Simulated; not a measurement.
# MnKCs2F5, a composed functional: a self-consistent calculation at fixed positions

Program: an electronic-structure code (development build), plane waves with its own PAW datasets. The cell is a crystal's, with a point defect. It was generated, and needn't be a real material.

## Input

Lengths are in Å, energies in eV and positions fractional. Keys for the starting density, mixing and convergence are left out.

```yaml
crystal:
  lattice:
    - [-0.012126, 4.446643, 4.418449]
    - [4.438001, -0.005499, 4.411821]
    - [4.441731, 4.443745, -0.009229]
  atoms:
    - { symbol: Mn, position: [0.004465, 0.988696, 0.015214] }
    - { symbol: K, position: [0.508832, 0.508897, 0.488918] }
    - { symbol: Cs, position: [0.273528, 0.260155, 0.238204] }
    - { symbol: Cs, position: [0.766487, 0.740922, 0.74422] }
    - { symbol: F, position: [0.207336, 0.224281, 0.779761] }
    - { symbol: F, position: [0.789611, 0.806814, 0.189283] }
    - { symbol: F, position: [0.216042, 0.785863, 0.785339] }
    - { symbol: F, position: [0.221152, 0.78775, 0.220265] }
    - { symbol: F, position: [0.791352, 0.218013, 0.784771] }
kpoints:
  mp_grid: { grid: [4, 4, 4], shift: [0.0, 0.5, 0.0] }
magnetization:
  spin_polarized: false
scf:
  occupations: { method: fermi_dirac }
  lower_state_search: "off"
hamiltonian:
  pseudopotentials: { kind: paw }
  xc: { exchange: pbe, correlation: lda }
basis:
  ecutwfc: 420
```

## Result

- Free energy: -21047.1517 eV per cell, -2338.5724 eV per atom (its zero depends on the PAW datasets)
- Energy extrapolated to zero smearing: -21046.9553 eV per cell
- Valence electrons: 77
- k-points at the start of the run: 32
- Spin: not polarised

Electrons near each atom are the smooth valence density's integral over a sphere (radii in Å: Mn 1.40, K 1.40, Cs 1.40, F 0.96). The spheres may overlap, only waves up to 11 Å⁻¹ are summed, and the values aren't ionic charges.

| Atom | Electrons |
|---|---|
| Mn 1 | 15.53 |
| K 2 | 7.91 |
| Cs 3 | 6.72 |
| Cs 4 | 6.72 |
| F 5 | 6.73 |
| F 6 | 6.79 |
| F 7 | 6.74 |
| F 8 | 6.76 |
| F 9 | 6.73 |

Long-wave Fourier components of the smooth valence density, as its integral over the cell times exp(-iG·r), in electrons:

| h k l | d, Å | Re | Im |
|---|---|---|---|
| 1 0 0 | 5.133 | 13.2 | -6.52 |
| 0 0 1 | 5.128 | 13.8 | 5.17 |
| 0 1 0 | 5.122 | 12.7 | 7.30 |
| 1 1 1 | 5.114 | 13.8 | 5.82 |
| 1 0 1 | 4.448 | 15.8 | 1.29 |
| 0 1 1 | 4.446 | 28.3 | 1.51 |
| 1 1 0 | 4.420 | 16.6 | 1.27 |
| 1 -1 0 | 3.147 | 18.2 | -2.80 |
| 1 1 2 | 3.142 | 18.1 | 3.04 |
| 1 0 -1 | 3.140 | 18.8 | -2.89 |
| 0 1 -1 | 3.136 | 7.97 | 2.56 |
| 2 1 1 | 3.134 | 7.59 | -1.81 |
| 1 2 1 | 3.129 | 18.5 | 1.50 |
| 1 -1 -1 | 2.683 | 7.12 | 4.53 |

This state isn't known to be the ground state.
